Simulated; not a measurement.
# Fe2Sb2, r2SCAN: a self-consistent calculation at fixed positions

Program: an electronic-structure code (development build), plane waves with its own PAW datasets. The cell is a known structure type with other elements put in, at an estimated volume. It was generated, and needn't be a real material.

## Input

Lengths are in Å, energies in eV and positions fractional. Keys for the starting density, mixing and convergence are left out.

```yaml
crystal:
  lattice:
    - [5.54965266, 2.77482633, 2.77482633]
    - [2.77482633, 5.54965266, 2.77482633]
    - [2.77482633, 2.77482633, 5.54965266]
  atoms:
    - { symbol: Fe, position: [0.0, 0.0, 0.0], spin: 5.0 }
    - { symbol: Fe, position: [0.5, 0.5, 0.5], spin: -5.0 }
    - { symbol: Sb, position: [0.25, 0.25, 0.25] }
    - { symbol: Sb, position: [0.75, 0.75, 0.75] }
kpoints:
  mp_grid: { grid: [5, 5, 5], shift: [0.0, 0.0, 0.0] }
magnetization:
  spin_polarized: true
scf:
  occupations: { method: gaussian, width: 0.0246 }
hamiltonian:
  pseudopotentials: { kind: paw }
  xc: r2scan
basis:
  ecutwfc: 500
```

## Result

- Free energy: -21968.2330 eV per cell, -5492.0582 eV per atom (its zero depends on the PAW datasets)
- Energy extrapolated to zero smearing: -21968.2322 eV per cell
- Valence electrons: 62
- k-points at the start of the run: 19
- Spin: collinear
- Total spin moment of the cell: about 0.0 μB

Electrons near each atom are the smooth valence density's integral over a sphere (radii in Å: Fe 1.40, Sb 1.40). The spheres may overlap, only waves up to 11 Å⁻¹ are summed, and the values aren't ionic charges. The spin moments are the program's own, from other spheres that don't overlap.

| Atom | Electrons | Spin moment, μB |
|---|---|---|
| Fe 1 | 15.20 | 3.28 |
| Fe 2 | 15.20 | -3.28 |
| Sb 3 | 13.20 | 0.00 |
| Sb 4 | 13.20 | 0.00 |

Long-wave Fourier components of the smooth valence density, as its integral over the cell times exp(-iG·r), in electrons:

| h k l | d, Å | Re | Im |
|---|---|---|---|
| 0 1 1 | 3.204 | 4.75 | 0.00 |
| 1 0 1 | 3.204 | 4.75 | 0.00 |
| 1 1 0 | 3.204 | 4.75 | 0.00 |
| 2 2 2 | 3.204 | 4.74 | 0.00 |
| 1 1 2 | 2.775 | 38.2 | 0.00 |
| 1 2 1 | 2.775 | 38.2 | 0.00 |
| 2 1 1 | 2.775 | 38.2 | 0.00 |
| 0 1 -1 | 1.962 | 27.9 | 0.00 |
| 1 0 -1 | 1.962 | 27.9 | 0.00 |
| 1 -1 0 | 1.962 | 27.9 | 0.00 |
| 2 3 3 | 1.962 | 27.9 | 0.00 |
| 3 2 3 | 1.962 | 27.9 | 0.00 |
| 3 3 2 | 1.962 | 27.9 | 0.00 |
| 0 2 0 | 1.673 | 4.72 | 0.00 |

This state isn't known to be the ground state.
